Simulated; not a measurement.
# Cu4Sc4O8, PBE +U: a self-consistent calculation at fixed positions

Program: an electronic-structure code (development build), plane waves with its own PAW datasets. The cell matches entry 4000166 of the Crystallography Open Database, at 1.042 times its volume per atom.

## Input

Lengths are in Å, energies in eV and positions fractional. Keys for the starting density, mixing and convergence are left out.

```yaml
crystal:
  lattice:
    - [1.6401793, 2.8408755, 0.0]
    - [-1.6401793, 2.8408755, 11.58065837]
    - [3.2803586, 0.0, 11.58065837]
  atoms:
    - { symbol: Cu, position: [0.375, 0.2917, 0.9583] }
    - { symbol: Cu, position: [0.875, 0.7917, 0.4583] }
    - { symbol: Cu, position: [0.12495, 0.20835, 0.54165] }
    - { symbol: Cu, position: [0.62495, 0.70835, 0.04165] }
    - { symbol: Sc, position: [0.0, 0.0, 0.0] }
    - { symbol: Sc, position: [0.5, 0.5, 0.5] }
    - { symbol: Sc, position: [0.25, 0.75, 0.75] }
    - { symbol: Sc, position: [0.75, 0.25, 0.25] }
    - { symbol: O, position: [0.45508, 0.21162, 0.87822] }
    - { symbol: O, position: [0.95508, 0.71162, 0.37822] }
    - { symbol: O, position: [0.20503, 0.12827, 0.46157] }
    - { symbol: O, position: [0.70503, 0.62827, 0.96157] }
    - { symbol: O, position: [0.29492, 0.37178, 0.03838] }
    - { symbol: O, position: [0.79492, 0.87178, 0.53838] }
    - { symbol: O, position: [0.04497, 0.28843, 0.62173] }
    - { symbol: O, position: [0.54497, 0.78843, 0.12173] }
kpoints:
  mp_grid: { grid: [6, 3, 3], shift: [0.0, 0.0, 0.0] }
magnetization:
  spin_polarized: true
scf:
  occupations: { method: fermi_dirac, width: 0.0558 }
hamiltonian:
  pseudopotentials: { kind: paw }
  xc: pbe
  hubbard:
    projectors: all-electron-ortho-atomic
    sites: [{ species: Cu, l: d, u_eff: 6.01 }]
basis:
  ecutwfc: 420
```

## Result

- Free energy: -39598.3904 eV per cell, -2474.8994 eV per atom (its zero depends on the PAW datasets)
- Energy extrapolated to zero smearing: -39598.3904 eV per cell
- Valence electrons: 168
- k-points at the start of the run: 28
- Spin: collinear, with every site's spin moment under 0.01 μB

Electrons near each atom are the smooth valence density's integral over a sphere (radii in Å: Cu 1.40, Sc 1.40, O 0.95). The spheres may overlap, only waves up to 11 Å⁻¹ are summed, and the values aren't ionic charges.

| Atom | Electrons |
|---|---|
| Cu 1 | 18.90 |
| Cu 2 | 18.90 |
| Cu 3 | 18.90 |
| Cu 4 | 18.90 |
| Sc 5 | 9.79 |
| Sc 6 | 9.79 |
| Sc 7 | 9.79 |
| Sc 8 | 9.79 |
| O 9 | 5.73 |
| O 10 | 5.73 |
| O 11 | 5.73 |
| O 12 | 5.73 |
| O 13 | 5.73 |
| O 14 | 5.73 |
| O 15 | 5.73 |
| O 16 | 5.73 |

Long-wave Fourier components of the smooth valence density, as its integral over the cell times exp(-iG·r), in electrons:

| h k l | d, Å | Re | Im |
|---|---|---|---|
| 0 2 2 | 5.790 | -14.5 | 0.00 |
| 0 4 4 | 2.895 | 59.8 | 0.00 |
| 1 1 0 | 2.841 | -22.0 | 0.00 |
| 0 1 -1 | 2.841 | -22.0 | 0.01 |
| 1 0 1 | 2.841 | -22.0 | -0.01 |
| 1 0 -1 | 2.759 | -64.2 | 0.00 |
| 1 2 1 | 2.759 | 64.2 | 0.00 |
| 1 -1 0 | 2.759 | 64.2 | 0.02 |
| 0 0 2 | 2.759 | 64.2 | 0.02 |
| 0 2 0 | 2.759 | -64.2 | 0.02 |
| 1 1 2 | 2.759 | -64.2 | -0.02 |
| 1 -1 -2 | 2.550 | 41.7 | 0.01 |
| 1 3 2 | 2.550 | 41.7 | 0.00 |
| 1 -2 -1 | 2.550 | 41.7 | 0.00 |

This state isn't known to be the ground state.
